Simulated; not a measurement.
# CB2LaNi2, PBE: a self-consistent calculation at fixed positions

Program: an electronic-structure code (development build), plane waves with its own PAW datasets. The cell is a known structure type with other elements put in, then strained and with its atoms displaced. It was generated, and needn't be a real material.

## Input

Lengths are in Å, energies in eV and positions fractional. Keys for the starting density, mixing and convergence are left out.

```yaml
crystal:
  lattice:
    - [-0.007031, 3.674764, -0.02284]
    - [3.686867, -0.007031, -0.010395]
    - [1.855227, 1.867502, -5.42122]
  atoms:
    - { symbol: C, position: [0.04285, 0.074122, 0.988702] }
    - { symbol: B, position: [0.164055, 0.145217, 0.706744] }
    - { symbol: B, position: [0.868943, 0.850444, 0.301461] }
    - { symbol: La, position: [0.569285, 0.556626, 0.990817] }
    - { symbol: Ni, position: [0.783132, 0.252433, 0.488969] }
    - { symbol: Ni, position: [0.211916, 0.74508, 0.501933] }
kpoints:
  mp_grid: { grid: [5, 5, 4], shift: [0.0, 0.0, 0.0] }
magnetization:
  spin_polarized: false
scf:
  occupations: { method: fermi_dirac }
  lower_state_search: "off"
hamiltonian:
  pseudopotentials: { kind: paw }
  xc: pbe
basis:
  ecutwfc: 420
```

## Result

- Free energy: -18493.9879 eV per cell, -3082.3313 eV per atom (its zero depends on the PAW datasets)
- Energy extrapolated to zero smearing: -18493.9412 eV per cell
- Valence electrons: 57
- k-points at the start of the run: 51
- Spin: not polarised

Electrons near each atom are the smooth valence density's integral over a sphere (radii in Å: C 1.06, B 1.15, La 1.40, Ni 1.38). The spheres may overlap, only waves up to 11 Å⁻¹ are summed, and the values aren't ionic charges.

| Atom | Electrons |
|---|---|
| C 1 | 4.02 |
| B 2 | 3.14 |
| B 3 | 2.99 |
| La 4 | 8.37 |
| Ni 5 | 17.98 |
| Ni 6 | 18.02 |

Long-wave Fourier components of the smooth valence density, as its integral over the cell times exp(-iG·r), in electrons:

| h k l | d, Å | Re | Im |
|---|---|---|---|
| 0 0 1 | 5.404 | -22.9 | -0.20 |
| 0 1 1 | 3.495 | -0.87 | 0.41 |
| 1 0 1 | 3.492 | -5.37 | 0.87 |
| 0 1 0 | 3.483 | -0.96 | 0.56 |
| 1 0 0 | 3.466 | 6.53 | 1.30 |
| 0 0 2 | 2.702 | 29.2 | 2.30 |
| 1 -1 0 | 2.608 | -17.5 | -0.30 |
| 1 1 1 | 2.598 | -18.6 | -4.82 |
| 1 0 2 | 2.589 | 0.78 | 1.29 |
| 0 1 2 | 2.584 | -1.49 | 0.24 |
| 0 1 -1 | 2.570 | -1.33 | -0.01 |
| 1 0 -1 | 2.557 | -9.13 | 0.92 |
| 1 -1 1 | 2.353 | 26.8 | 1.39 |
| 1 1 2 | 2.353 | 26.0 | -0.46 |

This state isn't known to be the ground state.
